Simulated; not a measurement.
# Rb4Sb2As4, r2SCAN: a self-consistent calculation at fixed positions

Program: an electronic-structure code (development build), plane waves with its own PAW datasets. The cell is a slab in vacuum. It was generated, and needn't be a real material.

## Input

Lengths are in Å, energies in eV and positions fractional. Keys for the starting density, mixing and convergence are left out.

```yaml
crystal:
  lattice:
    - [8.441326, 0.0, 0.0]
    - [3.255518, 6.563768, 0.0]
    - [0.0, 0.0, 14.558503]
  atoms:
    - { symbol: Rb, position: [0.302322, 0.199605, 0.363209] }
    - { symbol: Rb, position: [0.227708, 0.049587, 0.069377] }
    - { symbol: Rb, position: [0.545628, 0.376393, 0.147963] }
    - { symbol: Rb, position: [0.00022, 0.840013, 0.283029] }
    - { symbol: Sb, position: [0.883879, 0.54756, 0.104481] }
    - { symbol: Sb, position: [0.663938, 0.679654, 0.320468] }
    - { symbol: As, position: [0.92869, 0.342152, 0.261522] }
    - { symbol: As, position: [0.62137, 0.858367, 0.167049] }
    - { symbol: As, position: [0.172201, 0.593421, 0.043343] }
    - { symbol: As, position: [0.37767, 0.621264, 0.392203] }
kpoints:
  mp_grid: { grid: [3, 3, 1], shift: [0.5, 0.0, 0.0] }
magnetization:
  spin_polarized: false
scf:
  occupations: { method: fermi_dirac }
  lower_state_search: "off"
hamiltonian:
  pseudopotentials: { kind: paw }
  xc: r2scan
basis:
  ecutwfc: 500
```

## Result

- Free energy: -45569.8879 eV per cell, -4556.9888 eV per atom (its zero depends on the PAW datasets)
- Energy extrapolated to zero smearing: -45569.7625 eV per cell
- Valence electrons: 126
- k-points at the start of the run: 5
- Spin: not polarised

Electrons near each atom are the smooth valence density's integral over a sphere (radii in Å: Rb 1.40, Sb 1.40, As 1.40). The spheres may overlap, only waves up to 11 Å⁻¹ are summed, and the values aren't ionic charges.

| Atom | Electrons |
|---|---|
| Rb 1 | 7.46 |
| Rb 2 | 7.46 |
| Rb 3 | 7.48 |
| Rb 4 | 7.48 |
| Sb 5 | 13.09 |
| Sb 6 | 13.08 |
| As 7 | 14.05 |
| As 8 | 14.15 |
| As 9 | 13.82 |
| As 10 | 13.79 |

Long-wave Fourier components of the smooth valence density, as its integral over the cell times exp(-iG·r), in electrons:

| h k l | d, Å | Re | Im |
|---|---|---|---|
| 0 0 1 | 14.559 | 19.8 | -88.2 |
| 1 0 0 | 7.562 | 1.03 | 1.49 |
| 0 0 2 | 7.279 | -16.4 | -8.77 |
| 1 0 1 | 6.711 | 29.5 | 2.02 |
| 1 0 -1 | 6.711 | 2.04 | 0.57 |
| 1 1 0 | 6.623 | -17.5 | -15.3 |
| 0 1 0 | 6.564 | -30.8 | 24.1 |
| 1 1 1 | 6.029 | -34.1 | 23.0 |
| 1 1 -1 | 6.029 | 2.73 | -7.14 |
| 0 1 1 | 5.984 | 9.31 | 19.6 |
| 0 1 -1 | 5.984 | -19.3 | -15.2 |
| 1 0 2 | 5.244 | 11.9 | -40.5 |
| 1 0 -2 | 5.244 | -13.3 | -20.1 |
| 1 1 2 | 4.899 | 14.4 | 37.7 |

This state isn't known to be the ground state.
